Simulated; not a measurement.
# F8Se2, a composed functional: a self-consistent calculation at fixed positions

Program: an electronic-structure code (development build), plane waves with its own PAW datasets. The cell is a known structure type with other elements put in, at an estimated volume. It was generated, and needn't be a real material.

## Input

Lengths are in Å, energies in eV and positions fractional. Keys for the starting density, mixing and convergence are left out.

```yaml
crystal:
  lattice:
    - [0.0, 4.77868, 0.0]
    - [4.665297, -2.38934, 0.0]
    - [0.083195, 2.38934, -8.08713]
  atoms:
    - { symbol: F, position: [0.252, 0.816, 0.606] }
    - { symbol: F, position: [0.042, 0.684, 0.894] }
    - { symbol: F, position: [0.748, 0.184, 0.394] }
    - { symbol: F, position: [0.958, 0.316, 0.106] }
    - { symbol: Se, position: [0.323, 0.75, 0.75] }
    - { symbol: Se, position: [0.677, 0.25, 0.25] }
    - { symbol: F, position: [0.394, 0.502, 0.714] }
    - { symbol: F, position: [0.606, 0.998, 0.786] }
    - { symbol: F, position: [0.606, 0.498, 0.286] }
    - { symbol: F, position: [0.394, 0.002, 0.214] }
kpoints:
  mp_grid: { grid: [5, 4, 3], shift: [0.0, 0.0, 0.0] }
magnetization:
  spin_polarized: false
scf:
  occupations: { method: fermi_dirac }
  lower_state_search: "off"
hamiltonian:
  pseudopotentials: { kind: paw }
  xc: { exchange: { rpw86: 0.16, pbe: 0.84 }, correlation: pbe }
total_charge: 1
basis:
  ecutwfc: 420
```

## Result

- Free energy: -17396.8613 eV per cell, -1739.6861 eV per atom (its zero depends on the PAW datasets)
- Energy extrapolated to zero smearing: -17396.8001 eV per cell
- Valence electrons: 87
- k-points at the start of the run: 31
- Spin: not polarised

Electrons near each atom are the smooth valence density's integral over a sphere (radii in Å: F 0.96, Se 1.40). The spheres may overlap, only waves up to 11 Å⁻¹ are summed, and the values aren't ionic charges.

| Atom | Electrons |
|---|---|
| F 1 | 7.06 |
| F 2 | 7.06 |
| F 3 | 7.06 |
| F 4 | 7.06 |
| Se 5 | 23.03 |
| Se 6 | 23.03 |
| F 7 | 7.07 |
| F 8 | 7.07 |
| F 9 | 7.07 |
| F 10 | 7.07 |

Long-wave Fourier components of the smooth valence density, as its integral over the cell times exp(-iG·r), in electrons:

| h k l | d, Å | Re | Im |
|---|---|---|---|
| 1 0 1 | 4.118 | 40.8 | 0.00 |
| 1 -1 0 | 4.118 | -40.8 | 0.00 |
| 1 0 0 | 4.109 | -18.4 | 0.00 |
| 1 -1 1 | 4.109 | -18.4 | 0.00 |
| 0 1 1 | 4.059 | -40.6 | 0.00 |
| 0 0 2 | 4.044 | -40.4 | 0.00 |
| 0 1 -1 | 4.023 | 36.0 | 0.00 |
| 1 0 2 | 3.347 | 14.2 | 0.00 |
| 1 -1 -1 | 3.347 | 14.2 | 0.00 |
| 1 0 -1 | 3.332 | -20.2 | 0.00 |
| 1 -1 2 | 3.332 | 20.2 | 0.00 |
| 1 0 3 | 2.581 | -9.92 | 0.00 |
| 1 -1 -2 | 2.581 | 9.92 | 0.00 |
| 1 1 1 | 2.577 | -18.4 | 0.00 |

This state isn't known to be the ground state.
